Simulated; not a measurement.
# Cu4O8Ga4, PBE +U: a self-consistent calculation at fixed positions

Program: an electronic-structure code (development build), plane waves with its own PAW datasets. The cell matches entry 1531589 of the Crystallography Open Database, at 1.046 times its volume per atom.

## Input

Lengths are in Å, energies in eV and positions fractional. Keys for the starting density, mixing and convergence are left out.

```yaml
crystal:
  lattice:
    - [1.52818899, 2.64689844, 0.0]
    - [4.58456696, -2.64689844, 0.0]
    - [0.0, 0.0, 11.61332274]
  atoms:
    - { symbol: Cu, position: [0.0, 0.3333, 0.25] }
    - { symbol: Cu, position: [0.5, 0.8333, 0.25] }
    - { symbol: Cu, position: [0.49995, 0.16665, 0.75] }
    - { symbol: Cu, position: [0.99995, 0.66665, 0.75] }
    - { symbol: O, position: [0.0, 0.3333, 0.0882] }
    - { symbol: O, position: [0.5, 0.8333, 0.0882] }
    - { symbol: O, position: [0.49995, 0.16665, 0.5882] }
    - { symbol: O, position: [0.99995, 0.66665, 0.5882] }
    - { symbol: O, position: [0.0, 0.3333, 0.4118] }
    - { symbol: O, position: [0.5, 0.8333, 0.4118] }
    - { symbol: O, position: [5.0e-05, 0.66665, 0.9118] }
    - { symbol: O, position: [0.50005, 0.16665, 0.9118] }
    - { symbol: Ga, position: [0.0, 0.0, 0.0] }
    - { symbol: Ga, position: [0.5, 0.5, 0.0] }
    - { symbol: Ga, position: [0.0, 0.0, 0.5] }
    - { symbol: Ga, position: [0.5, 0.5, 0.5] }
kpoints:
  mp_grid: { grid: [6, 4, 2], shift: [0.5, 0.0, 0.5] }
magnetization:
  spin_polarized: true
scf:
  occupations: { method: fermi_dirac }
hamiltonian:
  pseudopotentials: { kind: paw }
  xc: pbe
  hubbard:
    projectors: all-electron-ortho-atomic
    sites: [{ species: Cu, l: d, u_eff: 2.77 }]
basis:
  ecutwfc: 420
```

## Result

- Free energy: -46171.8145 eV per cell, -2885.7384 eV per atom (its zero depends on the PAW datasets)
- Energy extrapolated to zero smearing: -46171.8141 eV per cell
- Valence electrons: 176
- k-points at the start of the run: 24
- Spin: collinear, with every site's spin moment under 0.01 μB

Electrons near each atom are the smooth valence density's integral over a sphere (radii in Å: Cu 1.40, O 0.95, Ga 1.40). The spheres may overlap, only waves up to 11 Å⁻¹ are summed, and the values aren't ionic charges.

| Atom | Electrons |
|---|---|
| Cu 1 | 18.77 |
| Cu 2 | 18.77 |
| Cu 3 | 18.77 |
| Cu 4 | 18.77 |
| O 5 | 5.73 |
| O 6 | 5.73 |
| O 7 | 5.73 |
| O 8 | 5.73 |
| O 9 | 5.73 |
| O 10 | 5.73 |
| O 11 | 5.73 |
| O 12 | 5.73 |
| Ga 13 | 12.58 |
| Ga 14 | 12.58 |
| Ga 15 | 12.58 |
| Ga 16 | 12.58 |

Long-wave Fourier components of the smooth valence density, as the integral over the cell of the density times exp(-iG·r), in electrons:

| h k l | d, Å | Re | Im |
|---|---|---|---|
| 0 0 2 | 5.807 | -4.37 | 0.00 |
| 0 0 4 | 2.903 | 71.9 | 0.00 |
| 1 1 0 | 2.647 | -10.2 | -0.01 |
| 0 2 0 | 2.647 | -10.2 | -0.01 |
| 1 -1 0 | 2.647 | -10.1 | 0.00 |
| 1 1 1 | 2.581 | -61.3 | -0.01 |
| 1 1 -1 | 2.581 | 61.3 | 0.02 |
| 0 2 1 | 2.581 | 61.3 | 0.02 |
| 0 2 -1 | 2.581 | -61.3 | -0.02 |
| 1 -1 1 | 2.581 | 61.3 | 0.00 |
| 1 -1 -1 | 2.581 | -61.3 | 0.00 |
| 1 1 2 | 2.409 | 51.0 | 0.01 |
| 1 1 -2 | 2.409 | 51.0 | 0.00 |
| 0 2 2 | 2.409 | 51.0 | 0.01 |

This state isn't known to be the ground state.
